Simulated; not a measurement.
# Cs4Cl4Mn2, PBE: a self-consistent calculation at fixed positions

Program: an electronic-structure code (development build), plane waves with its own PAW datasets. The cell is a known structure type with other elements put in, then strained and with its atoms displaced. It was generated, and needn't be a real material.

## Input

Lengths are in Å, energies in eV and positions fractional. Keys for the starting density, mixing and convergence are left out.

```yaml
crystal:
  lattice:
    - [-0.001208, -0.116631, 7.001312]
    - [7.658269, 0.155499, -0.001347]
    - [3.978129, 7.543427, -3.625475]
  atoms:
    - { symbol: Cs, position: [0.126253, 0.216427, 0.271923] }
    - { symbol: Cs, position: [0.859314, 0.799714, 0.699551] }
    - { symbol: Cs, position: [0.370944, 0.432657, 0.746353] }
    - { symbol: Cs, position: [0.678109, 0.495984, 0.316053] }
    - { symbol: Cl, position: [0.925105, 0.300311, 0.846658] }
    - { symbol: Cl, position: [0.094175, 0.732247, 0.188521] }
    - { symbol: Cl, position: [0.60889, 0.0715, 0.171439] }
    - { symbol: Cl, position: [0.403306, 0.910839, 0.795522] }
    - { symbol: Mn, position: [0.262741, 0.971094, 0.035455] }
    - { symbol: Mn, position: [0.763073, 0.007828, 0.014971] }
kpoints:
  mp_grid: { grid: [3, 3, 3], shift: [0.0, 0.5, 0.0] }
magnetization:
  spin_polarized: false
scf:
  occupations: { method: fermi_dirac }
  lower_state_search: "off"
hamiltonian:
  pseudopotentials: { kind: paw }
  xc: pbe
basis:
  ecutwfc: 420
```

## Result

- Free energy: -34801.2204 eV per cell, -3480.1220 eV per atom (its zero depends on the PAW datasets)
- Energy extrapolated to zero smearing: -34800.8558 eV per cell
- Valence electrons: 94
- k-points at the start of the run: 14
- Spin: not polarised

Electrons near each atom are the smooth valence density's integral over a sphere (radii in Å: Cs 1.40, Cl 1.28, Mn 1.40). The spheres may overlap, only waves up to 11 Å⁻¹ are summed, and the values aren't ionic charges.

| Atom | Electrons |
|---|---|
| Cs 1 | 6.69 |
| Cs 2 | 6.68 |
| Cs 3 | 6.69 |
| Cs 4 | 6.68 |
| Cl 5 | 6.19 |
| Cl 6 | 6.21 |
| Cl 7 | 6.24 |
| Cl 8 | 6.14 |
| Mn 9 | 14.05 |
| Mn 10 | 14.15 |

Long-wave Fourier components of the smooth valence density, as its integral over the cell times exp(-iG·r), in electrons:

| h k l | d, Å | Re | Im |
|---|---|---|---|
| 0 0 1 | 7.400 | 32.2 | -4.21 |
| 0 1 1 | 6.913 | 27.2 | -5.16 |
| 0 1 0 | 6.689 | 26.1 | -0.47 |
| 1 0 -1 | 6.410 | 0.41 | 1.47 |
| 1 0 0 | 6.247 | 2.15 | 1.21 |
| 1 1 0 | 5.166 | 0.15 | -0.51 |
| 1 -1 -1 | 5.163 | -4.93 | 0.63 |
| 1 -1 -2 | 4.341 | 0.31 | 1.27 |
| 1 1 1 | 4.241 | 1.17 | -1.42 |
| 1 1 -1 | 4.231 | 4.50 | 3.07 |
| 0 1 2 | 4.225 | 32.9 | -12.7 |
| 1 -1 0 | 4.135 | -4.26 | -0.60 |
| 1 0 -2 | 4.097 | 3.24 | 3.47 |
| 0 1 -1 | 4.072 | 29.8 | 3.80 |

This state isn't known to be the ground state.
